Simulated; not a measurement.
# NaBi, r2SCAN: a self-consistent calculation at fixed positions

Program: an electronic-structure code (development build), plane waves with its own PAW datasets. The system is an isolated atom, molecule or cluster in a periodic box.

## Input

Lengths are in Å, energies in eV and positions fractional. Keys for the starting density, mixing and convergence are left out.

```yaml
crystal:
  lattice:
    - [11.974922, 0.0, 0.0]
    - [0.0, 14.524399, 0.0]
    - [0.0, 0.0, 12.876127]
  atoms:
    - { symbol: Na, position: [0.460445, 0.060856, 0.456541] }
    - { symbol: Bi, position: [0.405502, 0.238251, 0.349862] }
kpoints:
  mp_grid: { grid: [1, 1, 1], shift: [0.0, 0.0, 0.0] }
magnetization:
  spin_polarized: false
scf:
  occupations: { method: fermi_dirac }
  lower_state_search: "off"
hamiltonian:
  pseudopotentials: { kind: paw }
  xc: r2scan
basis:
  ecutwfc: 500
```

## Result

- Free energy: -13896.6326 eV per cell, -6948.3163 eV per atom (its zero depends on the PAW datasets)
- Energy extrapolated to zero smearing: -13896.4875 eV per cell
- Valence electrons: 24
- k-points at the start of the run: 1
- Spin: not polarised

Electrons near each atom are the smooth valence density's integral over a sphere (radii in Å: Na 1.40, Bi 1.40). The spheres may overlap, only waves up to 11 Å⁻¹ are summed, and the values aren't ionic charges.

| Atom | Electrons |
|---|---|
| Na 1 | 8.18 |
| Bi 2 | 12.73 |

Long-wave Fourier components of the smooth valence density, as its integral over the cell times exp(-iG·r), in electrons:

| h k l | d, Å | Re | Im |
|---|---|---|---|
| 0 1 0 | 14.524 | 8.94 | -18.1 |
| 0 0 1 | 12.876 | -16.7 | -14.2 |
| 1 0 0 | 11.975 | -20.2 | -10.3 |
| 0 1 1 | 9.635 | -20.3 | 8.40 |
| 0 1 -1 | 9.635 | 4.29 | 14.4 |
| 1 1 0 | 9.239 | -16.9 | 12.2 |
| 1 -1 0 | 9.239 | 0.35 | -17.2 |
| 1 0 1 | 8.769 | 7.60 | 18.1 |
| 1 0 -1 | 8.769 | 21.4 | -5.01 |
| 1 1 1 | 7.507 | 21.6 | 1.67 |
| 1 1 -1 | 7.507 | 3.79 | -16.3 |
| 1 -1 1 | 7.507 | -8.47 | 8.03 |
| 1 -1 -1 | 7.507 | 13.2 | 15.2 |
| 0 2 0 | 7.262 | -7.45 | -7.79 |

This state isn't known to be the ground state.
